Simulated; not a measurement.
# YRbSe2, PBE with spin-orbit coupling: a self-consistent calculation at fixed positions

Program: an electronic-structure code (development build), plane waves with its own PAW datasets. The cell is a known structure type with other elements put in, at an estimated volume, with no exact symmetry. It was generated, and needn't be a real material.

## Input

Lengths are in Å, energies in eV and positions fractional. Keys for the starting density, mixing and convergence are left out.

```yaml
crystal:
  lattice:
    - [4.11639845, 0.04954347, -0.01170698]
    - [-2.01529335, 3.66335261, -0.03746373]
    - [-2.06592204, 1.11050132, 7.87936507]
  atoms:
    - { symbol: "Y", position: [0.506118, 0.501204, 0.49662] }
    - { symbol: Rb, position: [0.984412, 0.979114, 0.987553] }
    - { symbol: Se, position: [0.2251, 0.732227, 0.692181] }
    - { symbol: Se, position: [0.77854, 0.246467, 0.306368] }
kpoints:
  mp_grid: { grid: [5, 5, 3], shift: [0.5, 0.0, 0.0] }
magnetization:
  noncollinear: true
  spin_orbit: true
scf:
  occupations: { method: fermi_dirac }
hamiltonian:
  pseudopotentials: { kind: paw_fr }
  xc: pbe
basis:
  ecutwfc: 420
```

## Result

- Free energy: -18062.6152 eV per cell, -4515.6538 eV per atom (its zero depends on the PAW datasets)
- Energy extrapolated to zero smearing: -18062.6152 eV per cell
- Valence electrons: 52
- k-points at the start of the run: 38
- Spin: spinor wavefunctions, with every site's spin moment under 0.01 μB

Electrons near each atom are the smooth valence density's integral over a sphere (radii in Å: Y 1.40, Rb 1.40, Se 1.40). The spheres may overlap, only waves up to 11 Å⁻¹ are summed, and the values aren't ionic charges.

| Atom | Electrons |
|---|---|
| Y 1 | 8.84 |
| Rb 2 | 7.47 |
| Se 3 | 15.16 |
| Se 4 | 15.15 |

Long-wave Fourier components of the smooth valence density, as its integral over the cell times exp(-iG·r), in electrons:

| h k l | d, Å | Re | Im |
|---|---|---|---|
| 0 0 1 | 7.886 | -12.4 | 0.36 |
| 0 0 2 | 3.943 | -7.06 | 0.97 |
| 0 1 0 | 3.656 | -2.29 | 0.66 |
| 1 0 0 | 3.579 | 2.95 | 0.69 |
| 1 -1 -1 | 3.515 | 4.52 | -0.70 |
| 0 1 1 | 3.496 | -11.1 | -0.47 |
| 1 0 -1 | 3.486 | -12.5 | 0.11 |
| 1 -1 0 | 3.414 | -12.6 | 1.50 |
| 0 1 -1 | 3.162 | 31.6 | 1.43 |
| 1 0 1 | 3.072 | 28.8 | 0.52 |
| 1 -1 -2 | 3.040 | 27.6 | -2.78 |
| 1 0 -2 | 2.903 | 10.1 | -0.04 |
| 0 1 2 | 2.875 | 13.4 | 2.06 |
| 1 -1 1 | 2.853 | 8.72 | -0.51 |

This state isn't known to be the ground state.
